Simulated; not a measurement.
# Zr3NbSn4Pd4, a composed functional: a self-consistent calculation at fixed positions

Program: an electronic-structure code (development build), plane waves with its own PAW datasets. The cell is a crystal's, with a point defect. It was generated, and needn't be a real material.

## Input

Lengths are in Å, energies in eV and positions fractional. Keys for the starting density, mixing and convergence are left out.

```yaml
crystal:
  lattice:
    - [-3.157303, 3.265198, 6.511718]
    - [2.999889, -2.977471, 6.289148]
    - [3.17965, 3.222389, 0.032578]
  atoms:
    - { symbol: Zr, position: [0.006371, 0.991967, 0.993352] }
    - { symbol: Zr, position: [0.005429, 0.490997, 0.516947] }
    - { symbol: Zr, position: [0.493689, 0.998148, 0.502147] }
    - { symbol: Nb, position: [0.499075, 0.498518, 0.000431] }
    - { symbol: Sn, position: [0.130289, 0.119448, 0.502067] }
    - { symbol: Sn, position: [0.118354, 0.633168, 0.002249] }
    - { symbol: Sn, position: [0.623386, 0.134975, 0.007179] }
    - { symbol: Sn, position: [0.632595, 0.626602, 0.507521] }
    - { symbol: Pd, position: [0.243964, 0.248848, 0.99955] }
    - { symbol: Pd, position: [0.258672, 0.739458, 0.502596] }
    - { symbol: Pd, position: [0.749741, 0.257662, 0.509258] }
    - { symbol: Pd, position: [0.756191, 0.751796, 0.991002] }
kpoints:
  mp_grid: { grid: [3, 3, 4], shift: [0.0, 0.5, 0.0] }
magnetization:
  spin_polarized: false
scf:
  occupations: { method: fermi_dirac }
  lower_state_search: "off"
hamiltonian:
  pseudopotentials: { kind: paw }
  xc: { exchange: { b88: 0.69, slater: 0.31 }, correlation: vwn5 }
basis:
  ecutwfc: 420
```

## Result

- Free energy: -69194.4637 eV per cell, -5766.2053 eV per atom (its zero depends on the PAW datasets)
- Energy extrapolated to zero smearing: -69194.3321 eV per cell
- Valence electrons: 177
- k-points at the start of the run: 19
- Spin: not polarised

Electrons near each atom are the smooth valence density's integral over a sphere (radii in Å: Zr 1.40, Nb 1.40, Sn 1.40, Pd 1.40). The spheres may overlap, only waves up to 11 Å⁻¹ are summed, and the values aren't ionic charges.

| Atom | Electrons |
|---|---|
| Zr 1 | 10.13 |
| Zr 2 | 10.10 |
| Zr 3 | 10.09 |
| Nb 4 | 11.24 |
| Sn 5 | 12.81 |
| Sn 6 | 12.80 |
| Sn 7 | 12.74 |
| Sn 8 | 12.76 |
| Pd 9 | 17.38 |
| Pd 10 | 17.38 |
| Pd 11 | 17.38 |
| Pd 12 | 17.39 |

Long-wave Fourier components of the smooth valence density, as its integral over the cell times exp(-iG·r), in electrons:

| h k l | d, Å | Re | Im |
|---|---|---|---|
| 1 0 0 | 7.400 | -0.29 | -0.82 |
| 0 1 0 | 7.064 | -2.34 | 0.23 |
| 1 1 0 | 6.394 | 1.16 | -0.95 |
| 0 0 1 | 4.526 | 1.08 | 3.35 |
| 1 -1 0 | 4.380 | 1.19 | -2.08 |
| 2 1 0 | 3.910 | -3.43 | 0.34 |
| 1 0 1 | 3.894 | -0.32 | 1.39 |
| 1 0 -1 | 3.829 | 2.28 | -0.73 |
| 0 1 -1 | 3.816 | 0.97 | 1.07 |
| 0 1 1 | 3.806 | -0.26 | -0.61 |
| 1 2 0 | 3.760 | -3.87 | -0.76 |
| 1 1 1 | 3.719 | -21.4 | 39.4 |
| 2 0 0 | 3.700 | -24.2 | -37.3 |
| 1 1 -1 | 3.670 | -23.7 | 39.9 |

This state isn't known to be the ground state.
